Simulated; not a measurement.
# Au2Ba2Sb2, a composed functional: a self-consistent calculation at fixed positions

Program: an electronic-structure code (development build), plane waves with its own PAW datasets. The cell is a known structure type with other elements put in, at an estimated volume. It was generated, and needn't be a real material.

## Input

Lengths are in Å, energies in eV and positions fractional. Keys for the starting density, mixing and convergence are left out.

```yaml
crystal:
  lattice:
    - [2.424409, 4.199199, 0.0]
    - [-2.424409, 4.199199, 0.0]
    - [0.0, 0.0, 9.025111]
  atoms:
    - { symbol: Au, position: [0.0, 0.0, 0.0] }
    - { symbol: Au, position: [0.0, 0.0, 0.5] }
    - { symbol: Ba, position: [0.3333, 0.3334, 0.25] }
    - { symbol: Ba, position: [0.6666, 0.6667, 0.75] }
    - { symbol: Sb, position: [0.3333, 0.3334, 0.75] }
    - { symbol: Sb, position: [0.6666, 0.6667, 0.25] }
kpoints:
  mp_grid: { grid: [4, 4, 2], shift: [0.0, 0.0, 0.0] }
magnetization:
  spin_polarized: false
scf:
  occupations: { method: cold, width: 0.0158 }
  lower_state_search: "off"
hamiltonian:
  pseudopotentials: { kind: paw }
  xc: { exchange: r2scan, correlation: pbesol }
basis:
  ecutwfc: 500
```

## Result

- Free energy: -51318.2385 eV per cell, -8553.0398 eV per atom (its zero depends on the PAW datasets)
- Energy extrapolated to zero smearing: -51318.2384 eV per cell
- Valence electrons: 88
- k-points at the start of the run: 14
- Spin: not polarised

Electrons near each atom are the smooth valence density's integral over a sphere (radii in Å: Au 1.40, Ba 1.40, Sb 1.40). The spheres may overlap, only waves up to 11 Å⁻¹ are summed, and the values aren't ionic charges.

| Atom | Electrons |
|---|---|
| Au 1 | 17.70 |
| Au 2 | 17.70 |
| Ba 3 | 7.61 |
| Ba 4 | 7.61 |
| Sb 5 | 13.29 |
| Sb 6 | 13.29 |

Long-wave Fourier components of the smooth valence density, as its integral over the cell times exp(-iG·r), in electrons:

| h k l | d, Å | Re | Im |
|---|---|---|---|
| 0 0 2 | 4.513 | -4.67 | 0.00 |
| 0 1 0 | 4.199 | 12.9 | 0.01 |
| 1 0 0 | 4.199 | 12.9 | -0.01 |
| 1 1 0 | 4.199 | 12.9 | 0.00 |
| 0 1 1 | 3.807 | 9.88 | 0.00 |
| 0 1 -1 | 3.807 | -9.88 | 0.00 |
| 1 0 1 | 3.807 | 9.88 | 0.00 |
| 1 0 -1 | 3.807 | -9.88 | 0.00 |
| 1 1 1 | 3.807 | -9.88 | 0.00 |
| 1 1 -1 | 3.807 | 9.88 | 0.00 |
| 0 1 2 | 3.074 | 36.7 | 0.00 |
| 0 1 -2 | 3.074 | 36.7 | 0.00 |
| 1 0 2 | 3.074 | 36.7 | 0.00 |
| 1 0 -2 | 3.074 | 36.7 | 0.00 |

This state isn't known to be the ground state.
